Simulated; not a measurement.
# WRb2Br6, PBE +U: a self-consistent calculation at fixed positions

Program: an electronic-structure code (development build), plane waves with its own PAW datasets. The cell is a known structure type with other elements put in, at an estimated volume. It was generated, and needn't be a real material.

## Input

Lengths are in Å, energies in eV and positions fractional. Keys for the starting density, mixing and convergence are left out.

```yaml
crystal:
  lattice:
    - [0.0, 5.39497785, 5.39497785]
    - [5.39497785, 0.0, 5.39497785]
    - [5.39497785, 5.39497785, 0.0]
  atoms:
    - { symbol: W, position: [0.0, 0.0, 0.0], spin: 2.0 }
    - { symbol: Rb, position: [0.25, 0.25, 0.25] }
    - { symbol: Rb, position: [0.75, 0.75, 0.75] }
    - { symbol: Br, position: [0.770160715, 0.229839285, 0.229839285] }
    - { symbol: Br, position: [0.229839285, 0.770160715, 0.770160715] }
    - { symbol: Br, position: [0.229839285, 0.770160715, 0.229839285] }
    - { symbol: Br, position: [0.770160715, 0.229839285, 0.770160715] }
    - { symbol: Br, position: [0.229839285, 0.229839285, 0.770160715] }
    - { symbol: Br, position: [0.770160715, 0.770160715, 0.229839285] }
kpoints:
  mp_grid: { grid: [3, 3, 3], shift: [0.0, 0.0, 0.0] }
magnetization:
  spin_polarized: true
scf:
  occupations: { method: fermi_dirac }
hamiltonian:
  pseudopotentials: { kind: paw }
  xc: pbe
  hubbard:
    projectors: all-electron-ortho-atomic
    sites: [{ species: W, l: d, u_eff: 2.12 }]
basis:
  ecutwfc: 420
```

## Result

- Free energy: -33626.1540 eV per cell, -3736.2393 eV per atom (its zero depends on the PAW datasets)
- Energy extrapolated to zero smearing: -33626.1449 eV per cell
- Valence electrons: 74
- k-points at the start of the run: 14 (the crystal's symmetry wasn't imposed)
- Spin: collinear
- Total spin moment of the cell: about 2.0 μB

Electrons near each atom are the smooth valence density's integral over a sphere (radii in Å: W 1.40, Rb 1.40, Br 1.40). The spheres may overlap, only waves up to 11 Å⁻¹ are summed, and the values aren't ionic charges. The spin moments are the program's own, from other spheres that don't overlap.

| Atom | Electrons | Spin moment, μB |
|---|---|---|
| W 1 | 12.42 | 1.25 |
| Rb 2 | 7.43 | 0.01 |
| Rb 3 | 7.43 | 0.01 |
| Br 4 | 6.17 | 0.01 |
| Br 5 | 6.17 | 0.01 |
| Br 6 | 6.17 | 0.01 |
| Br 7 | 6.17 | 0.01 |
| Br 8 | 6.17 | 0.01 |
| Br 9 | 6.17 | 0.01 |

Eigenvalues of the Hubbard occupation matrices (spin up; spin down):

- W 1 5d: 0.32 0.45 0.45 0.97 0.97; 0.18 0.18 0.22 0.41 0.41

Long-wave Fourier components of the smooth valence density, as its integral over the cell times exp(-iG·r), in electrons:

| h k l | d, Å | Re | Im |
|---|---|---|---|
| 0 0 1 | 6.230 | 16.0 | 0.00 |
| 0 1 0 | 6.230 | 16.0 | 0.00 |
| 1 0 0 | 6.230 | 16.0 | 0.00 |
| 1 1 1 | 6.230 | 16.0 | 0.00 |
| 0 1 1 | 5.395 | 8.73 | 0.00 |
| 1 0 1 | 5.395 | 8.73 | 0.00 |
| 1 1 0 | 5.395 | 8.73 | 0.00 |
| 0 1 -1 | 3.815 | 12.0 | 0.00 |
| 1 0 -1 | 3.815 | 11.9 | 0.00 |
| 1 1 2 | 3.815 | 11.9 | 0.00 |
| 1 2 1 | 3.815 | 12.0 | 0.00 |
| 1 -1 0 | 3.815 | 12.0 | 0.00 |
| 2 1 1 | 3.815 | 11.9 | 0.00 |
| 0 1 2 | 3.253 | 7.02 | 0.00 |

This state isn't known to be the ground state.
